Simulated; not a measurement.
# Ca2I2F10, a composed functional: a self-consistent calculation at fixed positions

Program: an electronic-structure code (development build), plane waves with its own PAW datasets. The cell is a known structure type with other elements put in, then strained and with its atoms displaced. It was generated, and needn't be a real material.

## Input

Lengths are in Å, energies in eV and positions fractional. Keys for the starting density, mixing and convergence are left out.

```yaml
crystal:
  lattice:
    - [4.785709, 3.460454, 0.040627]
    - [4.758966, -3.423572, 0.005558]
    - [3.372465, -0.023797, -7.159276]
  atoms:
    - { symbol: Ca, position: [0.539773, 0.468497, 0.742831] }
    - { symbol: Ca, position: [0.458585, 0.538469, 0.246813] }
    - { symbol: I, position: [0.98879, 0.012635, 0.002093] }
    - { symbol: I, position: [0.995614, 0.005009, 0.495106] }
    - { symbol: F, position: [0.94272, 0.058352, 0.754804] }
    - { symbol: F, position: [0.056655, 0.943393, 0.254985] }
    - { symbol: F, position: [0.737412, 0.285143, 0.031601] }
    - { symbol: F, position: [0.713897, 0.261598, 0.466444] }
    - { symbol: F, position: [0.267074, 0.698608, 0.979711] }
    - { symbol: F, position: [0.286971, 0.737641, 0.522385] }
    - { symbol: F, position: [0.758964, 0.792017, 0.118753] }
    - { symbol: F, position: [0.2094, 0.249614, 0.386259] }
    - { symbol: F, position: [0.237133, 0.199032, 0.891508] }
    - { symbol: F, position: [0.807882, 0.759569, 0.610513] }
kpoints:
  mp_grid: { grid: [4, 4, 3], shift: [0.0, 0.0, 0.0] }
magnetization:
  spin_polarized: false
scf:
  occupations: { method: fermi_dirac }
  lower_state_search: "off"
hamiltonian:
  pseudopotentials: { kind: paw }
  xc: { exchange: { b88: 0.63, pbe: 0.37 }, correlation: pbe }
basis:
  ecutwfc: 420
```

## Result

- Free energy: -26776.3896 eV per cell, -1912.5993 eV per atom (its zero depends on the PAW datasets)
- Energy extrapolated to zero smearing: -26776.2581 eV per cell
- Valence electrons: 124
- k-points at the start of the run: 26
- Spin: not polarised

Electrons near each atom are the smooth valence density's integral over a sphere (radii in Å: Ca 1.40, I 1.40, F 0.96). The spheres may overlap, only waves up to 11 Å⁻¹ are summed, and the values aren't ionic charges.

| Atom | Electrons |
|---|---|
| Ca 1 | 8.32 |
| Ca 2 | 8.36 |
| I 3 | 16.14 |
| I 4 | 16.14 |
| F 5 | 6.82 |
| F 6 | 6.86 |
| F 7 | 6.84 |
| F 8 | 6.81 |
| F 9 | 6.74 |
| F 10 | 6.78 |
| F 11 | 6.77 |
| F 12 | 6.76 |
| F 13 | 6.79 |
| F 14 | 6.80 |

Long-wave Fourier components of the smooth valence density, as its integral over the cell times exp(-iG·r), in electrons:

| h k l | d, Å | Re | Im |
|---|---|---|---|
| 0 0 1 | 7.175 | -0.25 | -2.06 |
| 1 0 0 | 5.417 | 25.4 | 1.00 |
| 0 1 0 | 5.358 | 24.2 | -1.29 |
| 0 1 1 | 4.984 | 3.42 | -1.23 |
| 1 0 1 | 4.980 | -3.97 | 0.40 |
| 1 1 1 | 4.680 | 0.67 | -1.45 |
| 1 1 0 | 4.327 | 53.0 | 0.52 |
| 1 0 -1 | 3.873 | 2.69 | 0.32 |
| 0 1 -1 | 3.828 | -2.73 | -0.72 |
| 1 1 2 | 3.609 | 23.6 | 0.56 |
| 0 0 2 | 3.588 | 24.0 | 0.21 |
| 1 -1 0 | 3.442 | 42.5 | 3.00 |
| 0 1 2 | 3.439 | 42.6 | 0.31 |
| 1 0 2 | 3.421 | 42.3 | 1.16 |

This state isn't known to be the ground state.
